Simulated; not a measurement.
# V2Mn4O8, PBE: a self-consistent calculation at fixed positions

Program: an electronic-structure code (development build), plane waves with its own PAW datasets. The cell is a known structure type with other elements put in, at an estimated volume. It was generated, and needn't be a real material.

## Input

Lengths are in Å, energies in eV and positions fractional. Keys for the starting density, mixing and convergence are left out.

```yaml
crystal:
  lattice:
    - [0.0, 4.20012808, 4.20012808]
    - [4.20012808, 0.0, 4.20012808]
    - [4.20012808, 4.20012808, 0.0]
  atoms:
    - { symbol: V, position: [0.0, 0.0, 0.0], spin: 2.0 }
    - { symbol: V, position: [0.25, 0.25, 0.25], spin: 2.0 }
    - { symbol: Mn, position: [0.625, 0.625, 0.625], spin: 4.5 }
    - { symbol: Mn, position: [0.125, 0.625, 0.625], spin: 4.5 }
    - { symbol: Mn, position: [0.625, 0.625, 0.125], spin: 4.5 }
    - { symbol: Mn, position: [0.625, 0.125, 0.625], spin: 4.5 }
    - { symbol: O, position: [0.3883, 0.3883, 0.3883] }
    - { symbol: O, position: [0.4149, 0.8617, 0.8617] }
    - { symbol: O, position: [0.3883, 0.3883, 0.8351] }
    - { symbol: O, position: [0.8617, 0.4149, 0.8617] }
    - { symbol: O, position: [0.8351, 0.3883, 0.3883] }
    - { symbol: O, position: [0.8617, 0.8617, 0.8617] }
    - { symbol: O, position: [0.3883, 0.8351, 0.3883] }
    - { symbol: O, position: [0.8617, 0.8617, 0.4149] }
kpoints:
  mp_grid: { grid: [4, 4, 4], shift: [0.0, 0.0, 0.0] }
magnetization:
  spin_polarized: true
scf:
  occupations: { method: methfessel_paxton, width: 0.1526 }
hamiltonian:
  pseudopotentials: { kind: paw }
  xc: pbe
basis:
  ecutwfc: 420
```

## Result

- Free energy: -25962.2674 eV per cell, -1854.4477 eV per atom (its zero depends on the PAW datasets)
- Energy extrapolated to zero smearing: -25962.2671 eV per cell
- Valence electrons: 134
- k-points at the start of the run: 8
- Spin: collinear
- Total spin moment of the cell: about 20.2 μB

Electrons near each atom are the smooth valence density's integral over a sphere (radii in Å: V 1.40, Mn 1.40, O 0.95). The spheres may overlap, only waves up to 11 Å⁻¹ are summed, and the values aren't ionic charges. The spin moments are the program's own, from other spheres that don't overlap.

| Atom | Electrons | Spin moment, μB |
|---|---|---|
| V 1 | 12.36 | 1.80 |
| V 2 | 12.36 | 1.80 |
| Mn 3 | 15.16 | 3.22 |
| Mn 4 | 15.16 | 3.22 |
| Mn 5 | 15.16 | 3.22 |
| Mn 6 | 15.16 | 3.22 |
| O 7 | 5.75 | 0.03 |
| O 8 | 5.75 | 0.03 |
| O 9 | 5.75 | 0.03 |
| O 10 | 5.75 | 0.03 |
| O 11 | 5.75 | 0.03 |
| O 12 | 5.75 | 0.03 |
| O 13 | 5.75 | 0.03 |
| O 14 | 5.75 | 0.03 |

Long-wave Fourier components of the smooth valence density, as its integral over the cell times exp(-iG·r), in electrons:

| h k l | d, Å | Re | Im |
|---|---|---|---|
| 0 0 1 | 4.850 | -11.1 | 11.1 |
| 0 1 0 | 4.850 | -11.1 | 11.1 |
| 1 0 0 | 4.850 | -11.1 | 11.1 |
| 1 1 1 | 4.850 | -11.1 | -11.1 |
| 0 1 -1 | 2.970 | 17.4 | 0.00 |
| 1 0 -1 | 2.970 | 17.4 | 0.00 |
| 1 1 2 | 2.970 | 17.4 | 0.00 |
| 1 -1 0 | 2.970 | 17.4 | 0.00 |
| 1 2 1 | 2.970 | 17.4 | 0.00 |
| 2 1 1 | 2.970 | 17.4 | 0.00 |
| 1 1 -1 | 2.533 | 19.5 | -19.5 |
| 1 2 0 | 2.533 | 19.5 | 19.5 |
| 2 1 0 | 2.533 | 19.5 | 19.5 |
| 2 2 1 | 2.533 | 19.5 | -19.5 |

This state isn't known to be the ground state.
